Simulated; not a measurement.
# KMn4O6, r2SCAN +U: a self-consistent calculation at fixed positions

Program: an electronic-structure code (development build), plane waves with its own PAW datasets. The cell is a known structure type with other elements put in, at an estimated volume. It was generated, and needn't be a real material.

## Input

Lengths are in Å, energies in eV and positions fractional. Keys for the starting density, mixing and convergence are left out.

```yaml
crystal:
  lattice:
    - [4.05411572, 0.0, 0.0]
    - [0.0, 4.05411572, 0.0]
    - [0.0, 0.0, 8.0855105]
  atoms:
    - { symbol: K, position: [0.0, 0.0, 0.0] }
    - { symbol: Mn, position: [0.0, 0.5, 0.5] }
    - { symbol: Mn, position: [0.5, 0.0, 0.5] }
    - { symbol: Mn, position: [0.5, 0.5, 0.2418] }
    - { symbol: Mn, position: [0.5, 0.5, 0.7582] }
    - { symbol: O, position: [0.5, 0.5, 0.0] }
    - { symbol: O, position: [0.5, 0.0, 0.247] }
    - { symbol: O, position: [0.0, 0.5, 0.247] }
    - { symbol: O, position: [0.5, 0.0, 0.753] }
    - { symbol: O, position: [0.0, 0.5, 0.753] }
    - { symbol: O, position: [0.0, 0.0, 0.5] }
kpoints:
  mp_grid: { grid: [5, 5, 3], shift: [0.5, 0.5, 0.0] }
magnetization:
  spin_polarized: false
scf:
  occupations: { method: fermi_dirac }
  lower_state_search: "off"
hamiltonian:
  pseudopotentials: { kind: paw }
  xc: r2scan
  hubbard:
    projectors: all-electron-ortho-atomic
    sites: [{ species: Mn, l: d, u: 2.4, j: 0.59 }]
basis:
  ecutwfc: 500
```

## Result

- Free energy: -20557.2069 eV per cell, -1868.8370 eV per atom (its zero depends on the PAW datasets)
- Energy extrapolated to zero smearing: -20556.9262 eV per cell
- Valence electrons: 105
- k-points at the start of the run: 12
- Spin: not polarised

Electrons near each atom are the smooth valence density's integral over a sphere (radii in Å: K 1.40, Mn 1.40, O 0.95). The spheres may overlap, only waves up to 11 Å⁻¹ are summed, and the values aren't ionic charges.

| Atom | Electrons |
|---|---|
| K 1 | 7.88 |
| Mn 2 | 14.61 |
| Mn 3 | 14.61 |
| Mn 4 | 14.74 |
| Mn 5 | 14.74 |
| O 6 | 5.57 |
| O 7 | 5.59 |
| O 8 | 5.59 |
| O 9 | 5.59 |
| O 10 | 5.59 |
| O 11 | 5.66 |

Eigenvalues of the Hubbard occupation matrices (for one spin):

- Mn 2 3d: 0.28 0.41 0.54 0.71 0.85
- Mn 3 3d: 0.28 0.41 0.54 0.71 0.85
- Mn 4 3d: 0.27 0.33 0.68 0.70 0.70
- Mn 5 3d: 0.27 0.33 0.68 0.70 0.70

Long-wave Fourier components of the smooth valence density, as its integral over the cell times exp(-iG·r), in electrons:

| h k l | d, Å | Re | Im |
|---|---|---|---|
| 0 0 1 | 8.085 | -18.0 | 0.00 |
| 0 1 0 | 4.054 | -17.4 | 0.00 |
| 1 0 0 | 4.054 | -17.4 | 0.00 |
| 0 0 2 | 4.043 | -3.67 | 0.00 |
| 0 1 1 | 3.624 | -5.00 | 0.00 |
| 0 1 -1 | 3.624 | -5.00 | 0.00 |
| 1 0 1 | 3.624 | -5.00 | 0.00 |
| 1 0 -1 | 3.624 | -5.00 | 0.00 |
| 1 1 0 | 2.867 | -3.75 | 0.00 |
| 1 -1 0 | 2.867 | -3.75 | 0.00 |
| 0 1 2 | 2.863 | 24.4 | 0.00 |
| 0 1 -2 | 2.863 | 24.4 | 0.00 |
| 1 0 2 | 2.863 | 24.4 | 0.00 |
| 1 0 -2 | 2.863 | 24.4 | 0.00 |

A later search on this cell and these settings reached a state 1.8 meV per atom lower, so the state above isn't the ground state.
